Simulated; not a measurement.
# BeSe2O6, PBE: a self-consistent calculation at fixed positions

Program: an electronic-structure code (development build), plane waves with its own PAW datasets. The cell is a known structure type with other elements put in, at an estimated volume. It was generated, and needn't be a real material.

## Input

Lengths are in Å, energies in eV and positions fractional. Keys for the starting density, mixing and convergence are left out.

```yaml
crystal:
  lattice:
    - [4.793419, 0.0, 0.0]
    - [-2.39671, 4.151225, 0.0]
    - [0.0, 0.0, 4.832248]
  atoms:
    - { symbol: Be, position: [0.0, 0.0, 0.0] }
    - { symbol: Se, position: [0.33333, 0.66667, 0.5] }
    - { symbol: Se, position: [0.66667, 0.33333, 0.5] }
    - { symbol: O, position: [0.6243, 0.0, 0.2913] }
    - { symbol: O, position: [0.0, 0.6243, 0.2913] }
    - { symbol: O, position: [0.3757, 0.3757, 0.2913] }
    - { symbol: O, position: [0.0, 0.3757, 0.7087] }
    - { symbol: O, position: [0.3757, 0.0, 0.7087] }
    - { symbol: O, position: [0.6243, 0.6243, 0.7087] }
kpoints:
  mp_grid: { grid: [4, 4, 4], shift: [0.0, 0.0, 0.0] }
magnetization:
  spin_polarized: false
scf:
  occupations: { method: methfessel_paxton, width: 0.0995 }
  lower_state_search: "off"
hamiltonian:
  pseudopotentials: { kind: paw }
  xc: pbe
basis:
  ecutwfc: 420
```

## Result

- Free energy: -14421.8425 eV per cell, -1602.4269 eV per atom (its zero depends on the PAW datasets)
- Energy extrapolated to zero smearing: -14421.8400 eV per cell
- Valence electrons: 70
- k-points at the start of the run: 13
- Spin: not polarised

Electrons near each atom are the smooth valence density's integral over a sphere (radii in Å: Be 1.31, Se 1.40, O 0.95). The spheres may overlap, only waves up to 11 Å⁻¹ are summed, and the values aren't ionic charges.

| Atom | Electrons |
|---|---|
| Be 1 | 1.00 |
| Se 2 | 17.49 |
| Se 3 | 17.49 |
| O 4 | 5.81 |
| O 5 | 5.81 |
| O 6 | 5.81 |
| O 7 | 5.81 |
| O 8 | 5.81 |
| O 9 | 5.81 |

Long-wave Fourier components of the smooth valence density, as its integral over the cell times exp(-iG·r), in electrons:

| h k l | d, Å | Re | Im |
|---|---|---|---|
| 0 0 1 | 4.832 | -33.6 | 0.00 |
| 0 1 0 | 4.151 | -16.0 | 0.00 |
| 1 0 0 | 4.151 | -16.0 | 0.00 |
| 1 -1 0 | 4.151 | -16.0 | 0.00 |
| 0 1 1 | 3.149 | 12.1 | 0.00 |
| 0 1 -1 | 3.149 | 12.1 | 0.00 |
| 1 0 1 | 3.149 | 12.1 | 0.00 |
| 1 0 -1 | 3.149 | 12.1 | 0.00 |
| 1 -1 1 | 3.149 | 12.1 | 0.00 |
| 1 -1 -1 | 3.149 | 12.1 | 0.00 |
| 0 0 2 | 2.416 | -1.03 | 0.00 |
| 1 -2 0 | 2.397 | 7.68 | 0.00 |
| 1 1 0 | 2.397 | 7.68 | 0.00 |
| 2 -1 0 | 2.397 | 7.68 | 0.00 |

This state isn't known to be the ground state.
